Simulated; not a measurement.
# Pt2Cu2As2Se4, PBE: a self-consistent calculation at fixed positions

Program: an electronic-structure code (development build), plane waves with its own PAW datasets. The cell is a known structure type with other elements put in, then strained and with its atoms displaced. It was generated, and needn't be a real material.

## Input

Lengths are in Å, energies in eV and positions fractional. Keys for the starting density, mixing and convergence are left out.

```yaml
crystal:
  lattice:
    - [3.719666, -0.056514, -0.003343]
    - [1.97927, -8.434939, -0.19256]
    - [0.005209, -0.140725, -6.26033]
  atoms:
    - { symbol: Pt, position: [0.229397, 0.628559, 0.76469] }
    - { symbol: Pt, position: [0.862757, 0.362918, 0.241318] }
    - { symbol: Cu, position: [0.510063, 0.07749, 0.759315] }
    - { symbol: Cu, position: [0.641052, 0.907794, 0.238277] }
    - { symbol: As, position: [0.314596, 0.537068, 0.121071] }
    - { symbol: As, position: [0.814922, 0.45851, 0.606739] }
    - { symbol: Se, position: [0.479618, 0.157497, 0.350431] }
    - { symbol: Se, position: [0.618185, 0.83722, 0.853366] }
    - { symbol: Se, position: [0.162981, 0.781828, 0.336359] }
    - { symbol: Se, position: [0.978039, 0.216573, 0.84292] }
kpoints:
  mp_grid: { grid: [5, 2, 3], shift: [0.0, 0.0, 0.5] }
magnetization:
  spin_polarized: false
scf:
  occupations: { method: fermi_dirac }
  lower_state_search: "off"
hamiltonian:
  pseudopotentials: { kind: paw }
  xc: pbe
basis:
  ecutwfc: 420
```

## Result

- Free energy: -69886.2340 eV per cell, -6988.6234 eV per atom (its zero depends on the PAW datasets)
- Energy extrapolated to zero smearing: -69886.1669 eV per cell
- Valence electrons: 168
- k-points at the start of the run: 16
- Spin: not polarised

Electrons near each atom are the smooth valence density's integral over a sphere (radii in Å: Pt 1.40, Cu 1.40, As 1.40, Se 1.40). The spheres may overlap, only waves up to 11 Å⁻¹ are summed, and the values aren't ionic charges.

| Atom | Electrons |
|---|---|
| Pt 1 | 17.06 |
| Pt 2 | 17.11 |
| Cu 3 | 19.18 |
| Cu 4 | 19.15 |
| As 5 | 14.36 |
| As 6 | 14.11 |
| Se 7 | 15.14 |
| Se 8 | 15.29 |
| Se 9 | 15.30 |
| Se 10 | 15.23 |

Long-wave Fourier components of the smooth valence density, as its integral over the cell times exp(-iG·r), in electrons:

| h k l | d, Å | Re | Im |
|---|---|---|---|
| 0 1 0 | 8.398 | 3.94 | 0.77 |
| 0 0 1 | 6.255 | 4.59 | -1.41 |
| 0 1 1 | 5.129 | 4.65 | 5.63 |
| 0 1 -1 | 4.912 | -2.46 | 3.96 |
| 0 2 0 | 4.199 | -0.54 | 1.30 |
| 1 1 0 | 3.653 | -17.6 | 6.87 |
| 1 0 0 | 3.608 | -18.4 | 8.21 |
| 0 2 1 | 3.561 | 35.2 | 2.55 |
| 0 2 -1 | 3.416 | -35.1 | -3.01 |
| 1 1 1 | 3.169 | 9.27 | -6.53 |
| 1 1 -1 | 3.140 | -11.1 | 7.19 |
| 1 2 0 | 3.140 | -62.6 | 22.4 |
| 1 0 -1 | 3.138 | -3.78 | -3.37 |
| 0 0 2 | 3.128 | -64.7 | 21.7 |

This state isn't known to be the ground state.
